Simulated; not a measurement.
# Cr10C4, a composed functional: a self-consistent calculation at fixed positions

Program: an electronic-structure code (development build), plane waves with its own PAW datasets. The cell is a known structure type with other elements put in, at an estimated volume. It was generated, and needn't be a real material.

## Input

Lengths are in Å, energies in eV and positions fractional. Keys for the starting density, mixing and convergence are left out.

```yaml
crystal:
  lattice:
    - [0.0, 4.524353, 0.0]
    - [5.757246, -2.262177, 0.0]
    - [0.675329, 0.0, -4.982392]
  atoms:
    - { symbol: Cr, position: [0.192, 0.198, 0.564] }
    - { symbol: Cr, position: [0.994, 0.802, 0.936] }
    - { symbol: Cr, position: [0.808, 0.802, 0.436] }
    - { symbol: Cr, position: [0.006, 0.198, 0.064] }
    - { symbol: Cr, position: [0.818, 0.444, 0.7] }
    - { symbol: Cr, position: [0.374, 0.556, 0.8] }
    - { symbol: Cr, position: [0.182, 0.556, 0.3] }
    - { symbol: Cr, position: [0.626, 0.444, 0.2] }
    - { symbol: Cr, position: [0.591, 0.0, 0.75] }
    - { symbol: Cr, position: [0.409, 0.0, 0.25] }
    - { symbol: C, position: [0.4163, 0.2246, 0.9257] }
    - { symbol: C, position: [0.1917, 0.7754, 0.5743] }
    - { symbol: C, position: [0.5837, 0.7754, 0.0743] }
    - { symbol: C, position: [0.8083, 0.2246, 0.4257] }
kpoints:
  mp_grid: { grid: [4, 3, 4], shift: [0.5, 0.0, 0.5] }
magnetization:
  spin_polarized: false
scf:
  occupations: { method: gaussian, width: 0.0399 }
  lower_state_search: "off"
hamiltonian:
  pseudopotentials: { kind: paw }
  xc: { exchange: b88, correlation: none }
basis:
  ecutwfc: 420
```

## Result

- Free energy: -34524.0946 eV per cell, -2466.0068 eV per atom (its zero depends on the PAW datasets)
- Energy extrapolated to zero smearing: -34524.0896 eV per cell
- Valence electrons: 156
- k-points at the start of the run: 24
- Spin: not polarised

Electrons near each atom are the smooth valence density's integral over a sphere (radii in Å: Cr 1.40, C 1.06). The spheres may overlap, only waves up to 11 Å⁻¹ are summed, and the values aren't ionic charges.

| Atom | Electrons |
|---|---|
| Cr 1 | 14.26 |
| Cr 2 | 14.26 |
| Cr 3 | 14.26 |
| Cr 4 | 14.26 |
| Cr 5 | 14.42 |
| Cr 6 | 14.42 |
| Cr 7 | 14.42 |
| Cr 8 | 14.42 |
| Cr 9 | 14.51 |
| Cr 10 | 14.51 |
| C 11 | 4.19 |
| C 12 | 4.19 |
| C 13 | 4.19 |
| C 14 | 4.19 |

Long-wave Fourier components of the smooth valence density, as its integral over the cell times exp(-iG·r), in electrons:

| h k l | d, Å | Re | Im |
|---|---|---|---|
| 0 1 0 | 5.705 | -3.70 | 0.00 |
| 1 -1 0 | 4.206 | 2.07 | 0.00 |
| 1 0 0 | 4.206 | 2.07 | 0.00 |
| 1 -1 -1 | 3.295 | 5.05 | 0.00 |
| 1 0 1 | 3.295 | -5.05 | 0.00 |
| 1 -1 1 | 3.138 | -3.70 | 0.00 |
| 1 0 -1 | 3.138 | 3.70 | 0.00 |
| 1 1 0 | 2.911 | -7.70 | 0.00 |
| 1 -2 0 | 2.911 | -7.70 | 0.00 |
| 0 2 0 | 2.853 | 8.61 | 0.00 |
| 1 1 1 | 2.634 | 11.9 | 0.00 |
| 1 -2 -1 | 2.634 | -11.9 | 0.00 |
| 0 0 2 | 2.491 | -15.7 | 0.00 |
| 1 -2 1 | 2.408 | -18.5 | 0.00 |

This state isn't known to be the ground state.
